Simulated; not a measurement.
# Er10Ge6, PBE: a self-consistent calculation at fixed positions

Program: an electronic-structure code (development build), plane waves with its own PAW datasets. The cell is strained, with displaced atoms. It was generated, and needn't be a real material.

## Input

Lengths are in Å, energies in eV and positions fractional. Keys for the starting density, mixing and convergence are left out.

```yaml
crystal:
  lattice:
    - [4.325951, 7.449157, 0.077234]
    - [-4.279357, 7.422256, 0.003336]
    - [0.055401, 0.034874, 6.260104]
  atoms:
    - { symbol: Er, position: [0.335518, 0.331639, 0.006047] }
    - { symbol: Er, position: [0.668299, 0.668857, 0.490462] }
    - { symbol: Er, position: [0.669802, 0.662108, 0.008097] }
    - { symbol: Er, position: [0.332464, 0.334009, 0.50177] }
    - { symbol: Ge, position: [0.610891, 0.396823, 0.249877] }
    - { symbol: Ge, position: [0.603798, 0.005154, 0.747566] }
    - { symbol: Ge, position: [0.005151, 0.605488, 0.242007] }
    - { symbol: Ge, position: [0.39652, 0.602534, 0.746112] }
    - { symbol: Ge, position: [0.384966, 0.998922, 0.247328] }
    - { symbol: Ge, position: [0.99966, 0.388538, 0.745712] }
    - { symbol: Er, position: [0.2367, 0.754667, 0.249483] }
    - { symbol: Er, position: [0.237828, 0.002684, 0.7486] }
    - { symbol: Er, position: [0.99579, 0.247054, 0.250053] }
    - { symbol: Er, position: [0.76532, 0.246654, 0.752252] }
    - { symbol: Er, position: [0.754977, 9.8e-05, 0.25594] }
    - { symbol: Er, position: [0.999935, 0.754038, 0.743863] }
kpoints:
  mp_grid: { grid: [3, 3, 3], shift: [0.0, 0.0, 0.0] }
magnetization:
  spin_polarized: false
scf:
  occupations: { method: fermi_dirac }
  lower_state_search: "off"
hamiltonian:
  pseudopotentials: { kind: paw }
  xc: pbe
basis:
  ecutwfc: 420
```

## Result

- Free energy: -146641.7120 eV per cell, -9165.1070 eV per atom (its zero depends on the PAW datasets)
- Energy extrapolated to zero smearing: -146638.9934 eV per cell
- Valence electrons: 304
- k-points at the start of the run: 14
- Spin: not polarised

Electrons near each atom are the smooth valence density's integral over a sphere (radii in Å: Er 1.40, Ge 1.40). The spheres may overlap, only waves up to 11 Å⁻¹ are summed, and the values aren't ionic charges.

| Atom | Electrons |
|---|---|
| Er 1 | 20.07 |
| Er 2 | 20.08 |
| Er 3 | 20.07 |
| Er 4 | 20.07 |
| Ge 5 | 12.97 |
| Ge 6 | 12.94 |
| Ge 7 | 12.99 |
| Ge 8 | 12.94 |
| Ge 9 | 12.95 |
| Ge 10 | 12.98 |
| Er 11 | 19.97 |
| Er 12 | 19.97 |
| Er 13 | 19.97 |
| Er 14 | 19.98 |
| Er 15 | 19.96 |
| Er 16 | 19.95 |

Long-wave Fourier components of the smooth valence density, as its integral over the cell times exp(-iG·r), in electrons:

| h k l | d, Å | Re | Im |
|---|---|---|---|
| 1 0 0 | 7.467 | -8.35 | 0.32 |
| 1 1 0 | 7.435 | -10.9 | -1.30 |
| 0 1 0 | 7.428 | -13.3 | -1.35 |
| 0 0 1 | 6.259 | -1.32 | -2.70 |
| 1 0 1 | 4.846 | 0.86 | 1.30 |
| 1 1 1 | 4.814 | 0.56 | -0.08 |
| 0 1 -1 | 4.809 | -4.04 | -2.49 |
| 0 1 1 | 4.764 | 1.50 | 0.50 |
| 1 1 -1 | 4.763 | 0.14 | -2.26 |
| 1 0 -1 | 4.749 | -1.58 | -1.54 |
| 2 1 0 | 4.306 | 11.3 | -1.07 |
| 1 -1 0 | 4.302 | 7.15 | -1.30 |
| 1 2 0 | 4.284 | 3.26 | 0.17 |
| 2 0 0 | 3.734 | -34.9 | -0.14 |

This state isn't known to be the ground state.
